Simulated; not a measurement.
# Dy2P2O8, r2SCAN: a self-consistent calculation at fixed positions

Program: an electronic-structure code (development build), plane waves with its own PAW datasets. The cell matches entry 9001656 of the Crystallography Open Database, at 1.006 times its volume per atom.

## Input

Lengths are in Å, energies in eV and positions fractional. Keys for the starting density, mixing and convergence are left out.

```yaml
crystal:
  lattice:
    - [-3.45898463, 3.45898463, 3.02478318]
    - [3.45898463, -3.45898463, 3.02478318]
    - [3.45898463, 3.45898463, -3.02478318]
  atoms:
    - { symbol: Dy, position: [0.875, 0.125, 0.75] }
    - { symbol: Dy, position: [0.125, 0.875, 0.25] }
    - { symbol: P, position: [0.625, 0.375, 0.25] }
    - { symbol: P, position: [0.375, 0.625, 0.75] }
    - { symbol: O, position: [0.2922, 0.2162, 0.076] }
    - { symbol: O, position: [0.2162, 0.6402, 0.924] }
    - { symbol: O, position: [0.6402, 0.2162, 0.424] }
    - { symbol: O, position: [0.2162, 0.2922, 0.576] }
    - { symbol: O, position: [0.7078, 0.7838, 0.924] }
    - { symbol: O, position: [0.7838, 0.7078, 0.424] }
    - { symbol: O, position: [0.3598, 0.7838, 0.576] }
    - { symbol: O, position: [0.7838, 0.3598, 0.076] }
kpoints:
  mp_grid: { grid: [4, 4, 4], shift: [0.5, 0.5, 0.5] }
magnetization:
  spin_polarized: false
scf:
  occupations: { method: cold, width: 0.2427 }
hamiltonian:
  pseudopotentials: { kind: paw }
  xc: r2scan
basis:
  ecutwfc: 500
```

## Result

- Free energy: -27310.7534 eV per cell, -2275.8961 eV per atom (its zero depends on the PAW datasets)
- Energy extrapolated to zero smearing: -27310.6362 eV per cell
- Valence electrons: 98
- k-points at the start of the run: 32 (the crystal's symmetry wasn't imposed)
- Spin: not polarised

Electrons near each atom are the smooth valence density's integral over a sphere (radii in Å: Dy 1.40, P 1.39, O 0.95). The spheres may overlap, only waves up to 11 Å⁻¹ are summed, and the values aren't ionic charges.

| Atom | Electrons |
|---|---|
| Dy 1 | 17.77 |
| Dy 2 | 17.77 |
| P 3 | 9.76 |
| P 4 | 9.76 |
| O 5 | 5.96 |
| O 6 | 5.96 |
| O 7 | 5.96 |
| O 8 | 5.96 |
| O 9 | 5.95 |
| O 10 | 5.95 |
| O 11 | 5.95 |
| O 12 | 5.95 |

Long-wave Fourier components of the smooth valence density, as its integral over the cell times exp(-iG·r), in electrons:

| h k l | d, Å | Re | Im |
|---|---|---|---|
| 0 0 1 | 4.892 | 0.02 | 0.00 |
| 0 1 -1 | 4.554 | -13.0 | 0.00 |
| 1 0 0 | 4.554 | 13.0 | 0.01 |
| 0 1 0 | 4.554 | 13.0 | 0.00 |
| 1 0 -1 | 4.554 | 13.0 | 0.01 |
| 1 -1 1 | 3.459 | -39.6 | -0.02 |
| 1 -1 -1 | 3.459 | 39.6 | 0.02 |
| 0 1 1 | 2.755 | 5.22 | 0.00 |
| 0 1 -2 | 2.755 | -5.22 | 0.00 |
| 1 0 1 | 2.755 | -5.19 | -0.01 |
| 1 0 -2 | 2.755 | -5.19 | -0.01 |
| 1 -2 1 | 2.755 | -5.20 | -0.01 |
| 2 -1 0 | 2.755 | -5.20 | -0.03 |
| 1 -2 0 | 2.755 | -5.20 | -0.01 |

This state isn't known to be the ground state.
